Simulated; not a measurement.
# Mg4Ni4Ge4, PBE with spin-orbit coupling: a self-consistent calculation at fixed positions

Program: an electronic-structure code (development build), plane waves with its own PAW datasets. The cell is strained, with displaced atoms. It was generated, and needn't be a real material.

## Input

Lengths are in Å, energies in eV and positions fractional. Keys for the starting density, mixing and convergence are left out.

```yaml
crystal:
  lattice:
    - [6.344773, 0.077597, 0.021387]
    - [0.0488, 3.947627, 0.029537]
    - [0.022935, 0.050364, 6.897646]
  atoms:
    - { symbol: Mg, position: [0.995101, 0.25362, 0.686852] }
    - { symbol: Mg, position: [0.503623, 0.748172, 0.184949] }
    - { symbol: Mg, position: [0.500204, 0.231946, 0.807853] }
    - { symbol: Mg, position: [0.992414, 0.77132, 0.30945] }
    - { symbol: Ni, position: [0.349006, 0.238657, 0.452645] }
    - { symbol: Ni, position: [0.152426, 0.746586, 0.947047] }
    - { symbol: Ni, position: [0.843427, 0.245729, 0.050611] }
    - { symbol: Ni, position: [0.65088, 0.743297, 0.548157] }
    - { symbol: Ge, position: [0.209067, 0.259693, 0.119124] }
    - { symbol: Ge, position: [0.29556, 0.729836, 0.619998] }
    - { symbol: Ge, position: [0.705088, 0.249979, 0.389254] }
    - { symbol: Ge, position: [0.793383, 0.756132, 0.889681] }
kpoints:
  mp_grid: { grid: [3, 5, 3], shift: [0.0, 0.5, 0.5] }
magnetization:
  noncollinear: true
  spin_orbit: true
scf:
  occupations: { method: gaussian, width: 0.0336 }
hamiltonian:
  pseudopotentials: { kind: paw_fr }
  xc: pbe
basis:
  ecutwfc: 420
```

## Result

- Free energy: -48239.6891 eV per cell, -4019.9741 eV per atom (its zero depends on the PAW datasets)
- Energy extrapolated to zero smearing: -48239.6879 eV per cell
- Valence electrons: 168
- k-points at the start of the run: 23
- Spin: spinor wavefunctions, with every site's spin moment under 0.01 μB

Electrons near each atom are the smooth valence density's integral over a sphere (radii in Å: Mg 1.40, Ni 1.38, Ge 1.40). The spheres may overlap, only waves up to 11 Å⁻¹ are summed, and the values aren't ionic charges.

| Atom | Electrons |
|---|---|
| Mg 1 | 9.10 |
| Mg 2 | 9.11 |
| Mg 3 | 9.16 |
| Mg 4 | 9.13 |
| Ni 5 | 17.98 |
| Ni 6 | 17.95 |
| Ni 7 | 17.97 |
| Ni 8 | 18.01 |
| Ge 9 | 13.29 |
| Ge 10 | 13.35 |
| Ge 11 | 13.39 |
| Ge 12 | 13.36 |

Long-wave Fourier components of the smooth valence density, as its integral over the cell times exp(-iG·r), in electrons:

| h k l | d, Å | Re | Im |
|---|---|---|---|
| 0 0 1 | 6.897 | -0.18 | 0.42 |
| 1 0 0 | 6.343 | -1.10 | 1.13 |
| 1 0 1 | 4.684 | 32.8 | -0.13 |
| 1 0 -1 | 4.654 | 30.7 | 0.29 |
| 0 1 0 | 3.946 | 0.58 | -0.07 |
| 0 0 2 | 3.449 | 30.6 | -0.81 |
| 0 1 1 | 3.447 | -17.1 | 0.16 |
| 0 1 -1 | 3.404 | 17.9 | 2.45 |
| 1 1 0 | 3.388 | 0.13 | 1.86 |
| 1 -1 0 | 3.315 | 0.22 | 1.23 |
| 2 0 0 | 3.172 | -24.3 | 0.86 |
| 1 1 1 | 3.061 | 13.5 | 1.93 |
| 1 0 2 | 3.038 | -11.8 | 2.73 |
| 1 1 -1 | 3.022 | 14.8 | 1.64 |

This state isn't known to be the ground state.
